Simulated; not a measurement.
# Ba2Zn2P2F2, LDA with spin-orbit coupling: a self-consistent calculation at fixed positions

Program: an electronic-structure code (development build), plane waves with its own PAW datasets. The cell is strained, with displaced atoms. It was generated, and needn't be a real material.

## Input

Lengths are in Å, energies in eV and positions fractional. Keys for the starting density, mixing and convergence are left out.

```yaml
crystal:
  lattice:
    - [4.232446, -0.06745, 0.059782]
    - [-0.06745, 4.182175, 0.111684]
    - [0.13603, 0.254128, 9.592141]
  atoms:
    - { symbol: Ba, position: [0.272571, 0.25638, 0.328995] }
    - { symbol: Ba, position: [0.717732, 0.778635, 0.655622] }
    - { symbol: Zn, position: [0.229396, 0.718966, 0.026285] }
    - { symbol: Zn, position: [0.786768, 0.271768, 6.6e-05] }
    - { symbol: P, position: [0.742613, 0.676835, 0.133094] }
    - { symbol: P, position: [0.243661, 0.284918, 0.855883] }
    - { symbol: F, position: [0.251567, 0.761881, 0.509766] }
    - { symbol: F, position: [0.729782, 0.231889, 0.503168] }
kpoints:
  mp_grid: { grid: [4, 4, 2], shift: [0.0, 0.0, 0.5] }
magnetization:
  noncollinear: true
  spin_orbit: true
scf:
  occupations: { method: fermi_dirac, width: 0.052 }
hamiltonian:
  pseudopotentials: { kind: paw_fr }
  xc: lda
basis:
  ecutwfc: 420
```

## Result

- Free energy: -21109.0562 eV per cell, -2638.6320 eV per atom (its zero depends on the PAW datasets)
- Energy extrapolated to zero smearing: -21109.0560 eV per cell
- Valence electrons: 68
- k-points at the start of the run: 16
- Spin: spinor wavefunctions, with every site's spin moment under 0.01 μB

Electrons near each atom are the smooth valence density's integral over a sphere (radii in Å: Ba 1.40, Zn 1.40, P 1.39, F 0.96). The spheres may overlap, only waves up to 11 Å⁻¹ are summed, and the values aren't ionic charges.

| Atom | Electrons |
|---|---|
| Ba 1 | 7.36 |
| Ba 2 | 7.40 |
| Zn 3 | 11.45 |
| Zn 4 | 11.53 |
| P 5 | 4.72 |
| P 6 | 4.42 |
| F 7 | 6.69 |
| F 8 | 6.70 |

Long-wave Fourier components of the smooth valence density, as its integral over the cell times exp(-iG·r), in electrons:

| h k l | d, Å | Re | Im |
|---|---|---|---|
| 0 0 1 | 9.579 | 5.93 | -1.51 |
| 0 0 2 | 4.789 | 25.7 | -5.01 |
| 1 0 0 | 4.229 | 0.73 | -0.26 |
| 0 1 0 | 4.176 | -3.38 | -0.37 |
| 1 0 1 | 3.912 | -0.28 | -0.51 |
| 0 1 1 | 3.906 | -9.14 | 1.13 |
| 1 0 -1 | 3.827 | 10.4 | -0.01 |
| 0 1 -1 | 3.755 | -2.74 | -2.31 |
| 0 1 2 | 3.235 | 12.3 | 0.60 |
| 1 0 2 | 3.218 | 10.5 | 1.32 |
| 0 0 3 | 3.193 | 9.08 | -2.00 |
| 1 0 -2 | 3.125 | -4.25 | 1.05 |
| 0 1 -2 | 3.067 | -14.5 | 0.10 |
| 1 -1 0 | 3.022 | -17.7 | 1.56 |

This state isn't known to be the ground state.
